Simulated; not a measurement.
# O4Pa4, r2SCAN: a self-consistent calculation at fixed positions

Program: an electronic-structure code (development build), plane waves with its own PAW datasets. The cell is strained, with displaced atoms. It was generated, and needn't be a real material.

## Input

Lengths are in Å, energies in eV and positions fractional. Keys for the starting density, mixing and convergence are left out.

```yaml
crystal:
  lattice:
    - [-2.457456, 0.061108, 2.459658]
    - [2.391017, -4.870927, 2.271004]
    - [2.408489, 5.010614, 2.532907]
  atoms:
    - { symbol: O, position: [0.992529, 0.249848, 0.754729] }
    - { symbol: O, position: [0.941457, 0.746415, 0.237238] }
    - { symbol: O, position: [0.490787, 0.260387, 0.248051] }
    - { symbol: O, position: [0.506872, 0.763893, 0.752231] }
    - { symbol: Pa, position: [0.010543, 0.973592, 0.976058] }
    - { symbol: Pa, position: [0.014336, 0.463588, 0.475137] }
    - { symbol: Pa, position: [0.502217, 0.999492, 0.514112] }
    - { symbol: Pa, position: [0.491267, 0.514404, 0.99897] }
kpoints:
  mp_grid: { grid: [5, 4, 3], shift: [0.5, 0.5, 0.0] }
magnetization:
  spin_polarized: false
scf:
  occupations: { method: fermi_dirac, width: 0.0742 }
  lower_state_search: "off"
hamiltonian:
  pseudopotentials: { kind: paw }
  xc: r2scan
basis:
  ecutwfc: 500
```

## Result

- Free energy: -56913.8984 eV per cell, -7114.2373 eV per atom (its zero depends on the PAW datasets)
- Energy extrapolated to zero smearing: -56913.7838 eV per cell
- Valence electrons: 76
- k-points at the start of the run: 30
- Spin: not polarised

Electrons near each atom are the smooth valence density's integral over a sphere (radii in Å: O 0.95, Pa 1.40). The spheres may overlap, only waves up to 11 Å⁻¹ are summed, and the values aren't ionic charges.

| Atom | Electrons |
|---|---|
| O 1 | 5.79 |
| O 2 | 5.80 |
| O 3 | 5.80 |
| O 4 | 5.83 |
| Pa 5 | 10.02 |
| Pa 6 | 9.99 |
| Pa 7 | 9.97 |
| Pa 8 | 9.99 |

Long-wave Fourier components of the smooth valence density, as the integral over the cell of the density times exp(-iG·r), in electrons:

| h k l | d, Å | Re | Im |
|---|---|---|---|
| 0 0 1 | 5.701 | 0.79 | 0.88 |
| 0 1 0 | 5.489 | 0.17 | 0.30 |
| 0 1 -1 | 4.935 | 0.02 | 0.19 |
| 1 0 0 | 3.475 | -0.32 | 0.65 |
| 0 1 1 | 3.393 | -0.66 | 6.09 |
| 0 1 -2 | 3.009 | -0.81 | 1.16 |
| 1 0 1 | 2.994 | 1.24 | -0.25 |
| 1 -1 0 | 2.963 | 1.70 | 1.43 |
| 1 0 -1 | 2.941 | -0.56 | 0.08 |
| 0 2 -1 | 2.915 | -0.12 | -1.83 |
| 1 1 0 | 2.911 | -1.92 | -0.56 |
| 1 -1 1 | 2.890 | 0.71 | -3.43 |
| 0 0 2 | 2.851 | -0.33 | 1.48 |
| 1 1 -1 | 2.796 | -0.21 | -1.17 |

This state isn't known to be the ground state.
